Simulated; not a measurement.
# Mn2LiO6Ag3, LDA +U: a self-consistent calculation at fixed positions

Program: an electronic-structure code (development build), plane waves with its own PAW datasets. The cell is a known structure type with other elements put in, at an estimated volume. It was generated, and needn't be a real material.

## Input

Lengths are in Å, energies in eV and positions fractional. Keys for the starting density, mixing and convergence are left out.

```yaml
crystal:
  lattice:
    - [2.59040124, 4.47881217, 0.0]
    - [2.59040124, -4.47881217, 0.0]
    - [1.75262351, 0.0, -6.22849187]
  atoms:
    - { symbol: Mn, position: [0.3337, 0.6663, 0.0], spin: 4.5 }
    - { symbol: Mn, position: [0.6663, 0.3337, 0.0], spin: 4.5 }
    - { symbol: Li, position: [0.0, 0.0, 0.0], spin: 0.0 }
    - { symbol: O, position: [0.39, 0.39, 0.848], spin: 0.0 }
    - { symbol: O, position: [0.61, 0.61, 0.152], spin: 0.0 }
    - { symbol: O, position: [0.7214, 0.0746, 0.836], spin: 0.0 }
    - { symbol: O, position: [0.9254, 0.2786, 0.164], spin: 0.0 }
    - { symbol: O, position: [0.2786, 0.9254, 0.164], spin: 0.0 }
    - { symbol: O, position: [0.0746, 0.7214, 0.836], spin: 0.0 }
    - { symbol: Ag, position: [0.8234, 0.1766, 0.5], spin: 0.0 }
    - { symbol: Ag, position: [0.1766, 0.8234, 0.5], spin: 0.0 }
    - { symbol: Ag, position: [0.5, 0.5, 0.5], spin: 0.0 }
kpoints:
  mp_grid: { grid: [4, 4, 3], shift: [0.0, 0.0, 0.5] }
magnetization:
  spin_polarized: true
scf:
  occupations: { method: fermi_dirac }
  lower_state_search: "off"
hamiltonian:
  pseudopotentials: { kind: paw }
  xc: lda
  hubbard:
    projectors: all-electron-ortho-atomic
    sites: [{ species: Mn, l: d, u: 6.99, j: 0.79 }]
basis:
  ecutwfc: 420
```

## Result

- Free energy: -33581.3292 eV per cell, -2798.4441 eV per atom (its zero depends on the PAW datasets)
- Energy extrapolated to zero smearing: -33581.3104 eV per cell
- Valence electrons: 126
- k-points at the start of the run: 17
- Spin: collinear
- Total spin moment of the cell: about 6.0 μB

Electrons near each atom are the smooth valence density's integral over a sphere (radii in Å: Mn 1.40, Li 1.40, O 0.95, Ag 1.40). The spheres may overlap, only waves up to 11 Å⁻¹ are summed, and the values aren't ionic charges. The spin moments are the program's own, from other spheres that don't overlap.

| Atom | Electrons | Spin moment, μB |
|---|---|---|
| Mn 1 | 15.19 | 3.09 |
| Mn 2 | 15.19 | 3.09 |
| Li 3 | 3.81 | 0.00 |
| O 4 | 5.63 | -0.15 |
| O 5 | 5.63 | -0.15 |
| O 6 | 5.62 | -0.18 |
| O 7 | 5.62 | -0.18 |
| O 8 | 5.62 | -0.18 |
| O 9 | 5.62 | -0.18 |
| Ag 10 | 18.10 | -0.04 |
| Ag 11 | 18.10 | -0.04 |
| Ag 12 | 18.01 | -0.03 |

Long-wave Fourier components of the smooth valence density, as its integral over the cell times exp(-iG·r), in electrons:

| h k l | d, Å | Re | Im |
|---|---|---|---|
| 0 0 1 | 6.229 | -3.60 | 0.00 |
| 1 -1 0 | 4.479 | -15.2 | 0.00 |
| 0 1 0 | 4.357 | -12.1 | 0.00 |
| 1 0 0 | 4.357 | -12.1 | 0.00 |
| 0 1 1 | 4.049 | -8.02 | 0.00 |
| 1 0 1 | 4.049 | -8.02 | 0.00 |
| 1 -1 1 | 3.636 | -6.46 | 0.00 |
| 1 -1 -1 | 3.636 | -6.46 | 0.00 |
| 0 1 -1 | 3.229 | -8.48 | 0.00 |
| 1 0 -1 | 3.229 | -8.48 | 0.00 |
| 0 0 2 | 3.114 | 50.0 | 0.00 |
| 0 1 2 | 2.876 | -8.96 | 0.00 |
| 1 0 2 | 2.876 | -8.96 | 0.00 |
| 1 1 1 | 2.567 | -29.1 | 0.00 |

This state isn't known to be the ground state.
